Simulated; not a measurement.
# V2N2, PBE: a self-consistent calculation at fixed positions

Program: an electronic-structure code (development build), plane waves with its own PAW datasets. The cell is a known structure type with other elements put in, at an estimated volume. It was generated, and needn't be a real material.

## Input

Lengths are in Å, energies in eV and positions fractional. Keys for the starting density, mixing and convergence are left out.

```yaml
crystal:
  lattice:
    - [4.33613949, 2.16806974, 2.16806974]
    - [2.16806974, 4.33613949, 2.16806974]
    - [2.16806974, 2.16806974, 4.33613949]
  atoms:
    - { symbol: V, position: [0.0, 0.0, 0.0], spin: 2.0 }
    - { symbol: V, position: [0.5, 0.5, 0.5], spin: 2.0 }
    - { symbol: "N", position: [0.25, 0.25, 0.25] }
    - { symbol: "N", position: [0.75, 0.75, 0.75] }
kpoints:
  mp_grid: { grid: [7, 7, 7], shift: [0.0, 0.0, 0.0] }
magnetization:
  spin_polarized: true
scf:
  occupations: { method: fermi_dirac, width: 0.0477 }
hamiltonian:
  pseudopotentials: { kind: paw }
  xc: pbe
basis:
  ecutwfc: 420
```

## Result

- Free energy: -6596.0813 eV per cell, -1649.0203 eV per atom (its zero depends on the PAW datasets)
- Energy extrapolated to zero smearing: -6596.0652 eV per cell
- Valence electrons: 36
- k-points at the start of the run: 172 (the crystal's symmetry wasn't imposed)
- Spin: collinear
- Total spin moment of the cell: about 0.0 μB

Electrons near each atom are the smooth valence density's integral over a sphere (radii in Å: V 1.40, N 1.02). The spheres may overlap, only waves up to 11 Å⁻¹ are summed, and the values aren't ionic charges. The spin moments are the program's own, from other spheres that don't overlap.

| Atom | Electrons | Spin moment, μB |
|---|---|---|
| V 1 | 12.41 | -1.07 |
| V 2 | 12.41 | 1.07 |
| N 3 | 4.89 | 0.00 |
| N 4 | 4.89 | 0.00 |

Long-wave Fourier components of the smooth valence density, as its integral over the cell times exp(-iG·r), in electrons:

| h k l | d, Å | Re | Im |
|---|---|---|---|
| 0 1 1 | 2.503 | 8.62 | 0.00 |
| 1 0 1 | 2.503 | 8.62 | 0.00 |
| 1 1 0 | 2.503 | 8.62 | 0.00 |
| 2 2 2 | 2.503 | 8.65 | 0.00 |
| 2 1 1 | 2.168 | 17.2 | 0.00 |
| 1 1 2 | 2.168 | 17.2 | 0.00 |
| 1 2 1 | 2.168 | 17.2 | 0.00 |
| 1 -1 0 | 1.533 | 9.93 | 0.00 |
| 0 1 -1 | 1.533 | 9.93 | 0.00 |
| 1 0 -1 | 1.533 | 9.93 | 0.00 |
| 3 3 2 | 1.533 | 9.97 | 0.00 |
| 2 3 3 | 1.533 | 9.97 | 0.00 |
| 3 2 3 | 1.533 | 9.97 | 0.00 |
| 0 2 0 | 1.307 | 4.36 | 0.00 |

This state isn't known to be the ground state.
